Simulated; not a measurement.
# Ca2Si2I2, PBE: a self-consistent calculation at fixed positions

Program: an electronic-structure code (development build), plane waves with its own PAW datasets. The cell is a known structure type with other elements put in, then strained and with its atoms displaced. It was generated, and needn't be a real material.

## Input

Lengths are in Å, energies in eV and positions fractional. Keys for the starting density, mixing and convergence are left out.

```yaml
crystal:
  lattice:
    - [4.159155, 0.050966, 0.070089]
    - [0.050966, 4.083222, -0.101202]
    - [0.153934, -0.222266, 9.4123]
  atoms:
    - { symbol: Ca, position: [0.997002, 0.488286, 0.158303] }
    - { symbol: Ca, position: [0.502154, 0.015799, 0.843981] }
    - { symbol: Si, position: [0.977816, 0.003421, 0.000687] }
    - { symbol: Si, position: [0.495091, 0.507324, 0.003507] }
    - { symbol: I, position: [0.014351, 0.487121, 0.667275] }
    - { symbol: I, position: [0.511562, 0.005777, 0.326174] }
kpoints:
  mp_grid: { grid: [4, 5, 2], shift: [0.5, 0.5, 0.0] }
magnetization:
  spin_polarized: false
scf:
  occupations: { method: fermi_dirac }
  lower_state_search: "off"
hamiltonian:
  pseudopotentials: { kind: paw }
  xc: pbe
basis:
  ecutwfc: 420
```

## Result

- Free energy: -19930.4240 eV per cell, -3321.7373 eV per atom (its zero depends on the PAW datasets)
- Energy extrapolated to zero smearing: -19930.3260 eV per cell
- Valence electrons: 62
- k-points at the start of the run: 20
- Spin: not polarised

Electrons near each atom are the smooth valence density's integral over a sphere (radii in Å: Ca 1.40, Si 1.40, I 1.40). The spheres may overlap, only waves up to 11 Å⁻¹ are summed, and the values aren't ionic charges.

| Atom | Electrons |
|---|---|
| Ca 1 | 8.90 |
| Ca 2 | 8.87 |
| Si 3 | 3.38 |
| Si 4 | 3.38 |
| I 5 | 15.07 |
| I 6 | 15.08 |

Long-wave Fourier components of the smooth valence density, as its integral over the cell times exp(-iG·r), in electrons:

| h k l | d, Å | Re | Im |
|---|---|---|---|
| 0 0 1 | 9.400 | 1.92 | -0.47 |
| 0 0 2 | 4.700 | -15.6 | -0.66 |
| 1 0 0 | 4.156 | -0.03 | 0.24 |
| 0 1 0 | 4.079 | 0.00 | -2.66 |
| 1 0 1 | 3.850 | 1.24 | 10.6 |
| 0 1 -1 | 3.810 | -0.11 | 10.1 |
| 1 0 -1 | 3.754 | -2.26 | -9.51 |
| 0 1 1 | 3.676 | 1.07 | -9.79 |
| 1 0 2 | 3.168 | -0.88 | -28.4 |
| 0 1 -2 | 3.158 | -0.29 | -27.5 |
| 0 0 3 | 3.133 | 11.7 | 1.45 |
| 1 0 -2 | 3.062 | 1.96 | 27.9 |
| 0 1 2 | 3.008 | -0.83 | 28.4 |
| 1 1 0 | 2.950 | -28.8 | 1.39 |

This state isn't known to be the ground state.
